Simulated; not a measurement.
# W4O12, r2SCAN: a self-consistent calculation at fixed positions

Program: an electronic-structure code (development build), plane waves with its own PAW datasets. The cell is disordered. It was generated, and needn't be a real material.

## Input

Lengths are in Å, energies in eV and positions fractional. Keys for the starting density, mixing and convergence are left out.

```yaml
crystal:
  lattice:
    - [5.969545, -1.197615, -0.337514]
    - [0.869264, 5.584234, -0.555025]
    - [0.818763, -0.263312, 6.699043]
  atoms:
    - { symbol: W, position: [0.214761, 0.196875, 0.72163] }
    - { symbol: W, position: [0.946325, 0.76317, 0.45646] }
    - { symbol: W, position: [0.916033, 0.836812, 0.980987] }
    - { symbol: W, position: [0.504783, 0.019426, 0.302628] }
    - { symbol: O, position: [0.550293, 0.125615, 0.930698] }
    - { symbol: O, position: [0.389156, 0.575334, 0.177107] }
    - { symbol: O, position: [0.738329, 0.153825, 0.616096] }
    - { symbol: O, position: [0.600492, 0.823089, 0.717219] }
    - { symbol: O, position: [0.870854, 0.458548, 0.72241] }
    - { symbol: O, position: [0.64851, 0.459731, 0.959978] }
    - { symbol: O, position: [0.054498, 0.309495, 0.095358] }
    - { symbol: O, position: [0.897885, 0.286863, 0.375515] }
    - { symbol: O, position: [0.275619, 0.467969, 0.430295] }
    - { symbol: O, position: [0.561462, 0.476746, 0.680551] }
    - { symbol: O, position: [0.352409, 0.612582, 0.896511] }
    - { symbol: O, position: [0.598108, 0.479275, 0.388836] }
kpoints:
  mp_grid: { grid: [3, 3, 3], shift: [0.5, 0.5, 0.0] }
magnetization:
  spin_polarized: false
scf:
  occupations: { method: fermi_dirac }
  lower_state_search: "off"
hamiltonian:
  pseudopotentials: { kind: paw }
  xc: r2scan
basis:
  ecutwfc: 500
```

## Result

- Free energy: -48347.0783 eV per cell, -3021.6924 eV per atom (its zero depends on the PAW datasets)
- Energy extrapolated to zero smearing: -48346.8284 eV per cell
- Valence electrons: 128
- k-points at the start of the run: 14
- Spin: not polarised

Electrons near each atom are the smooth valence density's integral over a sphere (radii in Å: W 1.40, O 0.95). The spheres may overlap, only waves up to 11 Å⁻¹ are summed, and the values aren't ionic charges.

| Atom | Electrons |
|---|---|
| W 1 | 11.47 |
| W 2 | 11.50 |
| W 3 | 11.50 |
| W 4 | 11.49 |
| O 5 | 5.28 |
| O 6 | 5.21 |
| O 7 | 5.28 |
| O 8 | 5.25 |
| O 9 | 5.33 |
| O 10 | 5.21 |
| O 11 | 5.25 |
| O 12 | 5.23 |
| O 13 | 5.30 |
| O 14 | 5.22 |
| O 15 | 5.25 |
| O 16 | 5.26 |

Long-wave Fourier components of the smooth valence density, as the integral over the cell of the density times exp(-iG·r), in electrons:

| h k l | d, Å | Re | Im |
|---|---|---|---|
| 0 0 1 | 6.693 | -5.45 | 7.46 |
| 1 0 0 | 6.080 | -6.10 | 10.9 |
| 0 1 0 | 5.637 | -8.10 | -4.46 |
| 1 0 1 | 4.659 | -4.47 | -1.83 |
| 0 1 -1 | 4.577 | -2.95 | 5.45 |
| 1 0 -1 | 4.356 | 1.23 | -3.97 |
| 1 -1 0 | 4.197 | 9.31 | -0.29 |
| 0 1 1 | 4.087 | 6.09 | 2.29 |
| 1 1 0 | 4.074 | -3.12 | 7.90 |
| 1 -1 1 | 3.787 | 8.94 | 13.3 |
| 1 1 -1 | 3.539 | -3.75 | 1.65 |
| 1 1 1 | 3.423 | 9.50 | -1.57 |
| 1 -1 -1 | 3.362 | -1.15 | -7.28 |
| 0 0 2 | 3.346 | 0.69 | 11.4 |

This state isn't known to be the ground state.
